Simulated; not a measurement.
# Pb2Sb3, RPBE: a self-consistent calculation at fixed positions

Program: an electronic-structure code (development build), plane waves with its own PAW datasets. The cell is a known structure type with other elements put in, then strained and with its atoms displaced. It was generated, and needn't be a real material.

## Input

Lengths are in Å, energies in eV and positions fractional. Keys for the starting density, mixing and convergence are left out.

```yaml
crystal:
  lattice:
    - [2.1368, 3.52399, -0.021171]
    - [-2.24798, 3.58818, -0.058358]
    - [0.125603, -2.480051, 9.634481]
  atoms:
    - { symbol: Pb, position: [0.407605, 0.405671, 0.188768] }
    - { symbol: Pb, position: [0.615335, 0.594964, 0.803223] }
    - { symbol: Sb, position: [0.779415, 0.805456, 0.371853] }
    - { symbol: Sb, position: [0.208374, 0.227158, 0.640758] }
    - { symbol: Sb, position: [0.994316, 0.994732, 0.999619] }
kpoints:
  mp_grid: { grid: [5, 5, 2], shift: [0.0, 0.5, 0.0] }
magnetization:
  spin_polarized: false
scf:
  occupations: { method: fermi_dirac }
  lower_state_search: "off"
hamiltonian:
  pseudopotentials: { kind: paw }
  xc: rpbe
basis:
  ecutwfc: 420
```

## Result

- Free energy: -43321.0598 eV per cell, -8664.2120 eV per atom (its zero depends on the PAW datasets)
- Energy extrapolated to zero smearing: -43321.0100 eV per cell
- Valence electrons: 73
- k-points at the start of the run: 26
- Spin: not polarised

Electrons near each atom are the smooth valence density's integral over a sphere (radii in Å: Pb 1.40, Sb 1.40). The spheres may overlap, only waves up to 11 Å⁻¹ are summed, and the values aren't ionic charges.

| Atom | Electrons |
|---|---|
| Pb 1 | 12.09 |
| Pb 2 | 12.14 |
| Sb 3 | 12.98 |
| Sb 4 | 13.05 |
| Sb 5 | 13.09 |

Long-wave Fourier components of the smooth valence density, as its integral over the cell times exp(-iG·r), in electrons:

| h k l | d, Å | Re | Im |
|---|---|---|---|
| 0 0 1 | 9.605 | 4.53 | 1.00 |
| 0 0 2 | 4.803 | -6.90 | -0.53 |
| 0 1 0 | 3.737 | 0.34 | -0.16 |
| 0 1 -1 | 3.682 | -3.70 | 1.35 |
| 1 0 0 | 3.653 | 0.61 | 1.54 |
| 1 0 -1 | 3.564 | -2.47 | -1.51 |
| 1 1 -1 | 3.537 | 1.66 | 1.89 |
| 1 1 0 | 3.433 | -2.28 | 1.39 |
| 0 1 1 | 3.312 | 6.78 | -1.48 |
| 1 0 1 | 3.282 | 6.74 | 1.01 |
| 1 1 -2 | 3.216 | 6.00 | 2.46 |
| 0 0 3 | 3.202 | 10.5 | -2.80 |
| 0 1 -2 | 3.201 | 42.5 | -0.96 |
| 1 0 -2 | 3.099 | 41.4 | 0.41 |

This state isn't known to be the ground state.
